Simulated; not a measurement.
# AuCrS2, revPBE: a self-consistent calculation at fixed positions

Program: an electronic-structure code (development build), plane waves with its own PAW datasets. The cell matches entry 1510099 of the Crystallography Open Database, at 0.986 times its volume per atom.

## Input

Lengths are in Å, energies in eV and positions fractional. Keys for the starting density, mixing and convergence are left out.

```yaml
crystal:
  lattice:
    - [1.733224, 3.002033, 0.0]
    - [-1.733224, 3.002033, 0.0]
    - [-1.733224, 1.000674, 7.121764]
  atoms:
    - { symbol: Au, position: [0.8327, 0.3346, 0.4982] }
    - { symbol: Cr, position: [0.3333, 0.3334, 0.9999] }
    - { symbol: S, position: [0.9403, 0.1194, 0.821] }
    - { symbol: S, position: [0.7253, 0.5494, 0.176] }
kpoints:
  mp_grid: { grid: [6, 6, 3], shift: [0.0, 0.0, 0.5] }
magnetization:
  spin_polarized: false
scf:
  occupations: { method: gaussian, width: 0.0227 }
  lower_state_search: "off"
hamiltonian:
  pseudopotentials: { kind: paw }
  xc: revpbe
basis:
  ecutwfc: 420
```

## Result

- Free energy: -18350.4362 eV per cell, -4587.6090 eV per atom (its zero depends on the PAW datasets)
- Energy extrapolated to zero smearing: -18350.4351 eV per cell
- Valence electrons: 45
- k-points at the start of the run: 34
- Spin: not polarised

Electrons near each atom are the smooth valence density's integral over a sphere (radii in Å: Au 1.40, Cr 1.40, S 1.32). The spheres may overlap, only waves up to 11 Å⁻¹ are summed, and the values aren't ionic charges.

| Atom | Electrons |
|---|---|
| Au 1 | 17.90 |
| Cr 2 | 13.61 |
| S 3 | 5.55 |
| S 4 | 5.57 |

Long-wave Fourier components of the smooth valence density, as its integral over the cell times exp(-iG·r), in electrons:

| h k l | d, Å | Re | Im |
|---|---|---|---|
| 0 0 1 | 7.122 | 0.08 | -0.14 |
| 0 0 2 | 3.561 | 19.6 | 0.24 |
| 1 0 0 | 2.973 | 3.06 | 5.42 |
| 1 1 0 | 2.973 | 3.06 | -5.42 |
| 0 1 1 | 2.973 | 3.07 | 5.41 |
| 1 0 -1 | 2.890 | -10.8 | -18.5 |
| 1 1 1 | 2.890 | -10.8 | 18.5 |
| 0 1 0 | 2.890 | -10.8 | -18.5 |
| 1 0 1 | 2.617 | -7.45 | -13.1 |
| 1 1 -1 | 2.617 | -7.45 | 13.1 |
| 0 1 2 | 2.617 | -7.45 | -13.1 |
| 0 1 -1 | 2.456 | -0.78 | -1.59 |
| 1 0 -2 | 2.456 | -0.78 | -1.59 |
| 1 1 2 | 2.456 | -0.78 | 1.59 |

This state isn't known to be the ground state.
